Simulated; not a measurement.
# Fe2Ti2Cl6, r2SCAN: a self-consistent calculation at fixed positions

Program: an electronic-structure code (development build), plane waves with its own PAW datasets. The cell is a known structure type with other elements put in, at an estimated volume. It was generated, and needn't be a real material.

## Input

Lengths are in Å, energies in eV and positions fractional. Keys for the starting density, mixing and convergence are left out.

```yaml
crystal:
  lattice:
    - [3.01873489, -2.10355082, -5.38673858]
    - [0.0, 3.67934833, -5.38673858]
    - [4.02970092, 2.10355082, 5.38673858]
  atoms:
    - { symbol: Fe, position: [0.353, 0.353, 0.059] }
    - { symbol: Fe, position: [0.647, 0.647, 0.941] }
    - { symbol: Ti, position: [0.142, 0.142, 0.426] }
    - { symbol: Ti, position: [0.858, 0.858, 0.574] }
    - { symbol: Cl, position: [0.555, 0.945, 0.75] }
    - { symbol: Cl, position: [0.25, 0.555, 0.75] }
    - { symbol: Cl, position: [0.945, 0.25, 0.75] }
    - { symbol: Cl, position: [0.445, 0.055, 0.25] }
    - { symbol: Cl, position: [0.75, 0.445, 0.25] }
    - { symbol: Cl, position: [0.055, 0.75, 0.25] }
kpoints:
  mp_grid: { grid: [4, 4, 3], shift: [0.5, 0.5, 0.0] }
magnetization:
  spin_polarized: false
scf:
  occupations: { method: gaussian, width: 0.0294 }
  lower_state_search: "off"
hamiltonian:
  pseudopotentials: { kind: paw }
  xc: r2scan
basis:
  ecutwfc: 500
```

## Result

- Free energy: -20485.8156 eV per cell, -2048.5816 eV per atom (its zero depends on the PAW datasets)
- Energy extrapolated to zero smearing: -20485.8136 eV per cell
- Valence electrons: 98
- k-points at the start of the run: 24
- Spin: not polarised

Electrons near each atom are the smooth valence density's integral over a sphere (radii in Å: Fe 1.40, Ti 1.40, Cl 1.28). The spheres may overlap, only waves up to 11 Å⁻¹ are summed, and the values aren't ionic charges.

| Atom | Electrons |
|---|---|
| Fe 1 | 15.10 |
| Fe 2 | 15.10 |
| Ti 3 | 10.62 |
| Ti 4 | 10.62 |
| Cl 5 | 6.25 |
| Cl 6 | 6.25 |
| Cl 7 | 6.25 |
| Cl 8 | 6.25 |
| Cl 9 | 6.25 |
| Cl 10 | 6.25 |

Long-wave Fourier components of the smooth valence density, as its integral over the cell times exp(-iG·r), in electrons:

| h k l | d, Å | Re | Im |
|---|---|---|---|
| 0 0 1 | 5.958 | 8.68 | 0.00 |
| 0 1 0 | 5.387 | -4.71 | 0.00 |
| 1 0 0 | 5.387 | -4.71 | 0.00 |
| 1 1 -1 | 5.387 | -4.71 | 0.00 |
| 0 1 -1 | 4.775 | -14.9 | 0.00 |
| 1 0 -1 | 4.775 | -14.9 | 0.00 |
| 1 1 0 | 4.775 | -14.9 | 0.00 |
| 0 1 1 | 3.505 | -33.0 | 0.00 |
| 1 0 1 | 3.505 | -33.0 | 0.00 |
| 1 1 -2 | 3.505 | -33.0 | 0.00 |
| 1 2 -1 | 3.262 | 28.0 | 0.00 |
| 1 -1 0 | 3.262 | 28.0 | 0.00 |
| 2 1 -1 | 3.262 | 28.0 | 0.00 |
| 0 1 -2 | 3.021 | -1.51 | 0.00 |

This state isn't known to be the ground state.
